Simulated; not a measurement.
# Ho2Si4Pt4, PBE: a self-consistent calculation at fixed positions

Program: an electronic-structure code (development build), plane waves with its own PAW datasets. The cell is disordered. It was generated, and needn't be a real material.

## Input

Lengths are in Å, energies in eV and positions fractional. Keys for the starting density, mixing and convergence are left out.

```yaml
crystal:
  lattice:
    - [5.222765, -0.117572, -0.110434]
    - [0.725057, 5.645366, 0.316671]
    - [-0.169196, -0.375981, 5.753532]
  atoms:
    - { symbol: Ho, position: [0.26287, 0.876086, 0.244645] }
    - { symbol: Ho, position: [0.987792, 0.37282, 0.44796] }
    - { symbol: Si, position: [0.147276, 0.499642, 0.922851] }
    - { symbol: Si, position: [0.747702, 0.01736, 0.248479] }
    - { symbol: Si, position: [0.636007, 0.362934, 0.778069] }
    - { symbol: Si, position: [0.652261, 0.718444, 0.619493] }
    - { symbol: Pt, position: [0.737594, 0.652237, 0.056606] }
    - { symbol: Pt, position: [0.397275, 0.032991, 0.798408] }
    - { symbol: Pt, position: [0.916838, 0.002843, 0.782892] }
    - { symbol: Pt, position: [0.459757, 0.366183, 0.222403] }
kpoints:
  mp_grid: { grid: [4, 3, 3], shift: [0.5, 0.0, 0.5] }
magnetization:
  spin_polarized: false
scf:
  occupations: { method: fermi_dirac }
  lower_state_search: "off"
hamiltonian:
  pseudopotentials: { kind: paw }
  xc: pbe
basis:
  ecutwfc: 420
```

## Result

- Free energy: -75272.8383 eV per cell, -7527.2838 eV per atom (its zero depends on the PAW datasets)
- Energy extrapolated to zero smearing: -75272.1754 eV per cell
- Valence electrons: 130
- k-points at the start of the run: 18
- Spin: not polarised

Electrons near each atom are the smooth valence density's integral over a sphere (radii in Å: Ho 1.40, Si 1.40, Pt 1.40). The spheres may overlap, only waves up to 11 Å⁻¹ are summed, and the values aren't ionic charges.

| Atom | Electrons |
|---|---|
| Ho 1 | 19.16 |
| Ho 2 | 19.22 |
| Si 3 | 3.46 |
| Si 4 | 3.73 |
| Si 5 | 3.97 |
| Si 6 | 3.83 |
| Pt 7 | 17.47 |
| Pt 8 | 17.22 |
| Pt 9 | 17.22 |
| Pt 10 | 17.30 |

Long-wave Fourier components of the smooth valence density, as its integral over the cell times exp(-iG·r), in electrons:

| h k l | d, Å | Re | Im |
|---|---|---|---|
| 0 0 1 | 5.761 | 9.36 | -11.6 |
| 0 1 0 | 5.670 | 9.29 | -2.37 |
| 1 0 0 | 5.191 | -0.19 | -1.92 |
| 0 1 -1 | 4.057 | 2.91 | -7.67 |
| 1 1 0 | 4.042 | -4.91 | -18.5 |
| 0 1 1 | 4.025 | 11.5 | 42.4 |
| 1 0 -1 | 3.952 | -4.63 | -2.15 |
| 1 0 1 | 3.768 | -29.7 | 15.5 |
| 1 -1 0 | 3.646 | 0.97 | -14.3 |
| 1 1 -1 | 3.378 | 6.74 | 14.9 |
| 1 1 1 | 3.244 | -5.56 | -2.07 |
| 1 -1 -1 | 3.121 | 28.8 | -20.6 |
| 1 -1 1 | 3.042 | 8.05 | -12.2 |
| 0 0 2 | 2.881 | -24.1 | 6.77 |

This state isn't known to be the ground state.
